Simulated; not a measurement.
# CaAl2Ge2, r2SCANh: a self-consistent calculation at fixed positions

Program: an electronic-structure code (development build), plane waves with its own PAW datasets. The cell is strained, with displaced atoms. It was generated, and needn't be a real material.

## Input

Lengths are in Å, energies in eV and positions fractional. Keys for the starting density, mixing and convergence are left out.

```yaml
crystal:
  lattice:
    - [4.118469, -0.0142, 0.017577]
    - [-2.071532, 3.576919, 0.002956]
    - [0.030208, 0.023307, 7.071402]
  atoms:
    - { symbol: Ca, position: [0.981789, 0.973922, 0.990958] }
    - { symbol: Al, position: [0.344162, 0.678379, 0.626437] }
    - { symbol: Al, position: [0.68791, 0.340955, 0.367919] }
    - { symbol: Ge, position: [0.340739, 0.658457, 0.247992] }
    - { symbol: Ge, position: [0.65361, 0.335899, 0.73524] }
kpoints:
  mp_grid: { grid: [3, 3, 2], shift: [0, 0, 0] }
magnetization:
  spin_polarized: false
scf:
  occupations: { method: fermi_dirac }
hamiltonian:
  pseudopotentials: { kind: paw }
  xc: r2scanh
basis:
  ecutwfc: 500
```

## Result

The hybrid ran on the mesh above. Its free energy and density were then corrected to a 5×5×3 mesh, by adding the change that an r2SCAN run showed between the two meshes.

- Free energy: -11509.5438 eV per cell, -2301.9088 eV per atom (its zero depends on the PAW datasets)
- Valence electrons: 44
- k-points at the start of the run: 10
- Spin: not polarised

Electrons near each atom are the smooth valence density's integral over a sphere (radii in Å: Ca 1.40, Al 1.40, Ge 1.40). The spheres may overlap, only waves up to 11 Å⁻¹ are summed, and the values aren't ionic charges.

| Atom | Electrons |
|---|---|
| Ca 1 | 8.45 |
| Al 2 | 2.17 |
| Al 3 | 2.17 |
| Ge 4 | 13.26 |
| Ge 5 | 13.31 |

Long-wave Fourier components of the smooth valence density, as its integral over the cell times exp(-iG·r), in electrons:

| h k l | d, Å | Re | Im |
|---|---|---|---|
| 0 0 1 | 7.071 | 4.59 | 0.37 |
| 1 -1 0 | 3.578 | -3.48 | -0.29 |
| 0 1 0 | 3.570 | -5.95 | 0.89 |
| 1 0 0 | 3.557 | -6.41 | 0.60 |
| 0 0 2 | 3.535 | -15.0 | -1.51 |
| 1 -1 1 | 3.198 | 24.4 | 1.04 |
| 0 1 1 | 3.195 | 23.0 | 2.54 |
| 1 0 1 | 3.191 | -9.38 | -0.24 |
| 1 -1 -1 | 3.187 | -11.1 | 0.27 |
| 0 1 -1 | 3.178 | -9.71 | 1.14 |
| 1 0 -1 | 3.164 | 22.6 | -0.21 |
| 1 0 2 | 2.521 | 15.1 | 2.43 |
| 0 1 2 | 2.520 | 12.8 | 2.27 |
| 1 -1 2 | 2.520 | 10.8 | 0.94 |

This state isn't known to be the ground state.
